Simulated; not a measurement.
# Ba2Fe2Bi2F2, PBE: a self-consistent calculation at fixed positions

Program: an electronic-structure code (development build), plane waves with its own PAW datasets. The cell is a known structure type with other elements put in, at an estimated volume. It was generated, and needn't be a real material.

## Input

Lengths are in Å, energies in eV and positions fractional. Keys for the starting density, mixing and convergence are left out.

```yaml
crystal:
  lattice:
    - [4.405329, 0.0, 0.0]
    - [0.0, 4.405329, 0.0]
    - [0.0, 0.0, 9.370174]
  atoms:
    - { symbol: Ba, position: [0.25, 0.25, 0.35865] }
    - { symbol: Ba, position: [0.75, 0.75, 0.64135] }
    - { symbol: Fe, position: [0.25, 0.75, 0.0] }
    - { symbol: Fe, position: [0.75, 0.25, 0.0] }
    - { symbol: Bi, position: [0.25, 0.25, 0.81486] }
    - { symbol: Bi, position: [0.75, 0.75, 0.18514] }
    - { symbol: F, position: [0.25, 0.75, 0.5] }
    - { symbol: F, position: [0.75, 0.25, 0.5] }
kpoints:
  mp_grid: { grid: [4, 4, 2], shift: [0.0, 0.0, 0.0] }
magnetization:
  spin_polarized: false
scf:
  occupations: { method: gaussian, width: 0.1147 }
  lower_state_search: "off"
hamiltonian:
  pseudopotentials: { kind: paw }
  xc: pbe
basis:
  ecutwfc: 420
```

## Result

- Free energy: -47274.2537 eV per cell, -5909.2817 eV per atom (its zero depends on the PAW datasets)
- Energy extrapolated to zero smearing: -47274.2283 eV per cell
- Valence electrons: 96
- k-points at the start of the run: 12
- Spin: not polarised

Electrons near each atom are the smooth valence density's integral over a sphere (radii in Å: Ba 1.40, Fe 1.40, Bi 1.40, F 0.96). The spheres may overlap, only waves up to 11 Å⁻¹ are summed, and the values aren't ionic charges.

| Atom | Electrons |
|---|---|
| Ba 1 | 7.42 |
| Ba 2 | 7.42 |
| Fe 3 | 15.27 |
| Fe 4 | 15.27 |
| Bi 5 | 12.97 |
| Bi 6 | 12.97 |
| F 7 | 6.73 |
| F 8 | 6.73 |

Long-wave Fourier components of the smooth valence density, as its integral over the cell times exp(-iG·r), in electrons:

| h k l | d, Å | Re | Im |
|---|---|---|---|
| 0 0 1 | 9.370 | 17.2 | 0.00 |
| 0 0 2 | 4.685 | 22.4 | 0.00 |
| 0 1 1 | 3.987 | 10.6 | 0.00 |
| 0 1 -1 | 3.987 | -10.6 | 0.00 |
| 1 0 1 | 3.987 | 10.6 | 0.00 |
| 1 0 -1 | 3.987 | -10.6 | 0.00 |
| 0 1 2 | 3.209 | 19.8 | 0.00 |
| 0 1 -2 | 3.209 | -19.8 | 0.00 |
| 1 0 2 | 3.209 | 19.8 | 0.00 |
| 1 0 -2 | 3.209 | -19.8 | 0.00 |
| 0 0 3 | 3.123 | 3.10 | 0.00 |
| 1 1 0 | 3.115 | 10.7 | 0.00 |
| 1 -1 0 | 3.115 | -10.7 | 0.00 |
| 1 1 1 | 2.956 | 9.77 | 0.00 |

This state isn't known to be the ground state.
